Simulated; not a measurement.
# Sn, a composed functional: a self-consistent calculation at fixed positions

Program: an electronic-structure code (development build), plane waves with its own PAW datasets. The system is an isolated atom, molecule or cluster in a periodic box.

## Input

Lengths are in Å, energies in eV and positions fractional. Keys for the starting density, mixing and convergence are left out.

```yaml
crystal:
  lattice:
    - [8.386306, 0.0, 0.0]
    - [0.0, 8.735965, 0.0]
    - [0.0, 0.0, 8.589413]
  atoms:
    - { symbol: Sn, position: [0.5, 0.5, 0.5], spin: 2.0 }
kpoints:
  mp_grid: { grid: [1, 1, 1], shift: [0.0, 0.0, 0.0] }
magnetization:
  spin_polarized: true
scf:
  occupations: { method: fermi_dirac }
hamiltonian:
  pseudopotentials: { kind: paw }
  xc: { exchange: { rpbe: 0.43, pbe: 0.57 }, correlation: pbe }
basis:
  ecutwfc: 420
```

## Result

- Free energy: -6025.0405 eV per cell, -6025.0405 eV per atom (its zero depends on the PAW datasets)
- Energy extrapolated to zero smearing: -6024.9450 eV per cell
- Valence electrons: 14
- k-points at the start of the run: 1
- Spin: collinear
- Total spin moment of the cell: about 2.0 μB

Electrons near each atom are the smooth valence density's integral over a sphere (radii in Å: Sn 1.40). The spheres may overlap, only waves up to 11 Å⁻¹ are summed, and the values aren't ionic charges. The spin moments are the program's own, from other spheres that don't overlap.

| Atom | Electrons | Spin moment, μB |
|---|---|---|
| Sn 1 | 11.97 | 1.98 |

Long-wave Fourier components of the smooth valence density, as its integral over the cell times exp(-iG·r), in electrons:

| h k l | d, Å | Re | Im |
|---|---|---|---|
| 0 1 0 | 8.736 | -12.9 | 0.00 |
| 0 0 1 | 8.589 | -12.8 | 0.00 |
| 1 0 0 | 8.386 | -12.8 | 0.00 |
| 0 1 1 | 6.125 | 11.9 | 0.00 |
| 0 1 -1 | 6.125 | 11.9 | 0.00 |
| 1 1 0 | 6.050 | 11.9 | 0.00 |
| 1 -1 0 | 6.050 | 11.9 | 0.00 |
| 1 0 1 | 6.000 | 11.8 | 0.00 |
| 1 0 -1 | 6.000 | 11.8 | 0.00 |
| 1 1 1 | 4.946 | -11.0 | 0.00 |
| 1 1 -1 | 4.946 | -11.0 | 0.00 |
| 1 -1 1 | 4.946 | -11.0 | 0.00 |
| 1 -1 -1 | 4.946 | -11.0 | 0.00 |
| 0 2 0 | 4.368 | 10.4 | 0.00 |

This state isn't known to be the ground state.
